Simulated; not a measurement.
# Zn2V4O8, PBE +U: a self-consistent calculation at fixed positions

Program: an electronic-structure code (development build), plane waves with its own PAW datasets. The cell matches entry 9009795 of the Crystallography Open Database, at 1.011 times its volume per atom.

## Input

Lengths are in Å, energies in eV and positions fractional. Keys for the starting density, mixing and convergence are left out.

```yaml
crystal:
  lattice:
    - [0.0, 4.21140506, 4.21140506]
    - [4.21140506, 0.0, 4.21140506]
    - [4.21140506, 4.21140506, 0.0]
  atoms:
    - { symbol: Zn, position: [0.0, 0.0, 0.0] }
    - { symbol: Zn, position: [0.25, 0.25, 0.25] }
    - { symbol: V, position: [0.625, 0.625, 0.625], spin: 2.0 }
    - { symbol: V, position: [0.125, 0.625, 0.625], spin: 2.0 }
    - { symbol: V, position: [0.625, 0.625, 0.125], spin: -2.0 }
    - { symbol: V, position: [0.625, 0.125, 0.625], spin: -2.0 }
    - { symbol: O, position: [0.389, 0.389, 0.389] }
    - { symbol: O, position: [0.417, 0.861, 0.861] }
    - { symbol: O, position: [0.389, 0.389, 0.833] }
    - { symbol: O, position: [0.861, 0.417, 0.861] }
    - { symbol: O, position: [0.833, 0.389, 0.389] }
    - { symbol: O, position: [0.861, 0.861, 0.861] }
    - { symbol: O, position: [0.389, 0.833, 0.389] }
    - { symbol: O, position: [0.861, 0.861, 0.417] }
kpoints:
  mp_grid: { grid: [4, 4, 4], shift: [0.0, 0.0, 0.0] }
magnetization:
  spin_polarized: true
scf:
  occupations: { method: tetrahedron }
hamiltonian:
  pseudopotentials: { kind: paw }
  xc: pbe
  hubbard: { projectors: atomic, sites: [{ species: V, l: d, u_eff: 5.26 }] }
basis:
  ecutwfc: 420
```

## Result

- Free energy: -22818.4084 eV per cell, -1629.8863 eV per atom (its zero depends on the PAW datasets)
- Valence electrons: 124
- k-points at the start of the run: 36 (the crystal's symmetry wasn't imposed)
- Spin: collinear
- Total spin moment of the cell: about 0.0 μB

Electrons near each atom are the smooth valence density's integral over a sphere (radii in Å: Zn 1.40, V 1.40, O 0.95). The spheres may overlap, only waves up to 11 Å⁻¹ are summed, and the values aren't ionic charges. The spin moments are the program's own, from other spheres that don't overlap.

| Atom | Electrons | Spin moment, μB |
|---|---|---|
| Zn 1 | 11.54 | 0.00 |
| Zn 2 | 11.54 | 0.00 |
| V 3 | 12.94 | 1.54 |
| V 4 | 12.94 | 1.54 |
| V 5 | 12.94 | -1.54 |
| V 6 | 12.94 | -1.54 |
| O 7 | 5.80 | 0.02 |
| O 8 | 5.80 | 0.00 |
| O 9 | 5.80 | -0.02 |
| O 10 | 5.80 | 0.00 |
| O 11 | 5.80 | 0.00 |
| O 12 | 5.80 | 0.02 |
| O 13 | 5.80 | 0.00 |
| O 14 | 5.80 | -0.02 |

Long-wave Fourier components of the smooth valence density, as its integral over the cell times exp(-iG·r), in electrons:

| h k l | d, Å | Re | Im |
|---|---|---|---|
| 0 0 1 | 4.863 | -8.83 | 8.83 |
| 0 1 0 | 4.863 | -8.84 | 8.84 |
| 1 0 0 | 4.863 | -8.84 | 8.84 |
| 1 1 1 | 4.863 | -8.83 | -8.83 |
| 0 1 -1 | 2.978 | 17.9 | 0.00 |
| 1 0 -1 | 2.978 | 17.9 | 0.00 |
| 1 1 2 | 2.978 | 17.9 | 0.00 |
| 1 2 1 | 2.978 | 17.9 | 0.00 |
| 1 -1 0 | 2.978 | 17.9 | 0.00 |
| 2 1 1 | 2.978 | 17.9 | 0.00 |
| 0 1 2 | 2.540 | 16.9 | 16.9 |
| 0 2 1 | 2.540 | 16.9 | 16.9 |
| 1 0 2 | 2.540 | 16.9 | 16.9 |
| 1 1 -1 | 2.540 | 16.9 | -16.9 |

This state isn't known to be the ground state.
